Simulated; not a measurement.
# Ni4Th2, r2SCAN with spin-orbit coupling: a self-consistent calculation at fixed positions

Program: an electronic-structure code (development build), plane waves with its own PAW datasets. The cell is strained, with displaced atoms. It was generated, and needn't be a real material.

## Input

Lengths are in Å, energies in eV and positions fractional. Keys for the starting density, mixing and convergence are left out.

```yaml
crystal:
  lattice:
    - [2.044397, 3.432176, 0.031014]
    - [-1.907691, 3.353248, 0.013854]
    - [0.033276, 0.050235, 7.649421]
  atoms:
    - { symbol: Ni, position: [0.367709, 0.264674, 0.239105] }
    - { symbol: Ni, position: [0.303204, 0.337857, 0.766276] }
    - { symbol: Ni, position: [0.645902, 0.629426, 0.237197] }
    - { symbol: Ni, position: [0.694361, 0.708839, 0.732612] }
    - { symbol: Th, position: [0.095762, 0.931756, 0.990892] }
    - { symbol: Th, position: [0.067299, 0.985619, 0.492102] }
kpoints:
  mp_grid: { grid: [5, 5, 3], shift: [0.5, 0.5, 0.0] }
magnetization:
  noncollinear: true
  spin_orbit: true
scf:
  occupations: { method: fermi_dirac }
hamiltonian:
  pseudopotentials: { kind: paw_fr }
  xc: r2scan
basis:
  ecutwfc: 500
```

## Result

- Free energy: -49803.1579 eV per cell, -8300.5263 eV per atom (its zero depends on the PAW datasets)
- Energy extrapolated to zero smearing: -49803.0819 eV per cell
- Valence electrons: 96
- k-points at the start of the run: 38
- Spin: spinor wavefunctions, with every site's spin moment under 0.01 μB

Electrons near each atom are the smooth valence density's integral over a sphere (radii in Å: Ni 1.38, Th 1.40). The spheres may overlap, only waves up to 11 Å⁻¹ are summed, and the values aren't ionic charges.

| Atom | Electrons |
|---|---|
| Ni 1 | 18.20 |
| Ni 2 | 18.27 |
| Ni 3 | 18.20 |
| Ni 4 | 18.18 |
| Th 5 | 8.68 |
| Th 6 | 8.58 |

Long-wave Fourier components of the smooth valence density, as the integral over the cell of the density times exp(-iG·r), in electrons:

| h k l | d, Å | Re | Im |
|---|---|---|---|
| 0 0 1 | 7.649 | 2.44 | -0.02 |
| 0 0 2 | 3.824 | -47.9 | -3.44 |
| 1 0 0 | 3.474 | -19.8 | -4.21 |
| 1 1 0 | 3.390 | -23.7 | -3.07 |
| 0 1 0 | 3.355 | -13.4 | 0.20 |
| 1 0 1 | 3.180 | -0.77 | 5.33 |
| 1 0 -1 | 3.147 | -2.49 | -11.9 |
| 1 1 1 | 3.115 | -6.58 | -6.34 |
| 1 1 -1 | 3.085 | 5.97 | 10.7 |
| 0 1 -1 | 3.073 | 3.83 | -1.52 |
| 0 1 1 | 3.072 | -6.92 | -1.48 |
| 1 0 2 | 2.589 | 34.5 | -0.17 |
| 1 0 -2 | 2.554 | 22.9 | -5.98 |
| 1 1 2 | 2.553 | 28.9 | 1.86 |

This state isn't known to be the ground state.
